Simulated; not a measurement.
# Mn4As4Zn2, a composed functional: a self-consistent calculation at fixed positions

Program: an electronic-structure code (development build), plane waves with its own PAW datasets. The cell is disordered. It was generated, and needn't be a real material.

## Input

Lengths are in Å, energies in eV and positions fractional. Keys for the starting density, mixing and convergence are left out.

```yaml
crystal:
  lattice:
    - [6.118719, 0.550278, 1.060928]
    - [-1.038223, 6.32739, 0.056083]
    - [0.402355, -0.137549, 5.115608]
  atoms:
    - { symbol: Mn, position: [0.779052, 0.931737, 0.32004] }
    - { symbol: Mn, position: [0.528205, 0.477216, 0.366854] }
    - { symbol: Mn, position: [0.841726, 0.282366, 0.967141] }
    - { symbol: Mn, position: [0.929345, 0.722217, 0.824109] }
    - { symbol: As, position: [0.098615, 0.599184, 0.314961] }
    - { symbol: As, position: [0.08438, 0.209152, 0.457866] }
    - { symbol: As, position: [0.488069, 0.7557, 0.004327] }
    - { symbol: As, position: [0.250464, 0.46193, 0.840673] }
    - { symbol: Zn, position: [0.435216, 0.133045, 0.910254] }
    - { symbol: Zn, position: [0.335428, 0.876759, 0.534265] }
kpoints:
  mp_grid: { grid: [3, 3, 4], shift: [0.0, 0.0, 0.0] }
magnetization:
  spin_polarized: false
scf:
  occupations: { method: tetrahedron }
  lower_state_search: "off"
hamiltonian:
  pseudopotentials: { kind: paw }
  xc: { exchange: { slater: 0.69, b88: 0.31 }, correlation: pbe }
basis:
  ecutwfc: 420
```

## Result

- Free energy: -40964.4594 eV per cell, -4096.4459 eV per atom (its zero depends on the PAW datasets)
- Valence electrons: 144
- k-points at the start of the run: 19
- Spin: not polarised

Electrons near each atom are the smooth valence density's integral over a sphere (radii in Å: Mn 1.40, As 1.40, Zn 1.40). The spheres may overlap, only waves up to 11 Å⁻¹ are summed, and the values aren't ionic charges.

| Atom | Electrons |
|---|---|
| Mn 1 | 13.96 |
| Mn 2 | 13.99 |
| Mn 3 | 14.03 |
| Mn 4 | 14.06 |
| As 5 | 13.97 |
| As 6 | 13.82 |
| As 7 | 13.99 |
| As 8 | 14.10 |
| Zn 9 | 11.10 |
| Zn 10 | 11.21 |

Long-wave Fourier components of the smooth valence density, as its integral over the cell times exp(-iG·r), in electrons:

| h k l | d, Å | Re | Im |
|---|---|---|---|
| 0 1 0 | 6.396 | -11.3 | 8.44 |
| 1 0 0 | 6.033 | 2.31 | -9.50 |
| 0 0 1 | 4.977 | 5.19 | -3.94 |
| 1 -1 0 | 4.538 | -4.15 | 19.5 |
| 1 0 1 | 4.399 | 1.80 | 13.2 |
| 1 1 0 | 4.253 | -5.16 | 6.83 |
| 0 1 -1 | 3.954 | -9.42 | -1.20 |
| 0 1 1 | 3.902 | -2.63 | -1.54 |
| 1 -1 1 | 3.729 | -2.73 | -4.83 |
| 1 1 1 | 3.528 | -6.84 | -7.56 |
| 1 0 -1 | 3.450 | -19.5 | 10.1 |
| 0 2 0 | 3.198 | -10.2 | 2.33 |
| 1 -1 -1 | 3.072 | -26.6 | 7.62 |
| 2 0 0 | 3.017 | 12.2 | 14.4 |

This state isn't known to be the ground state.
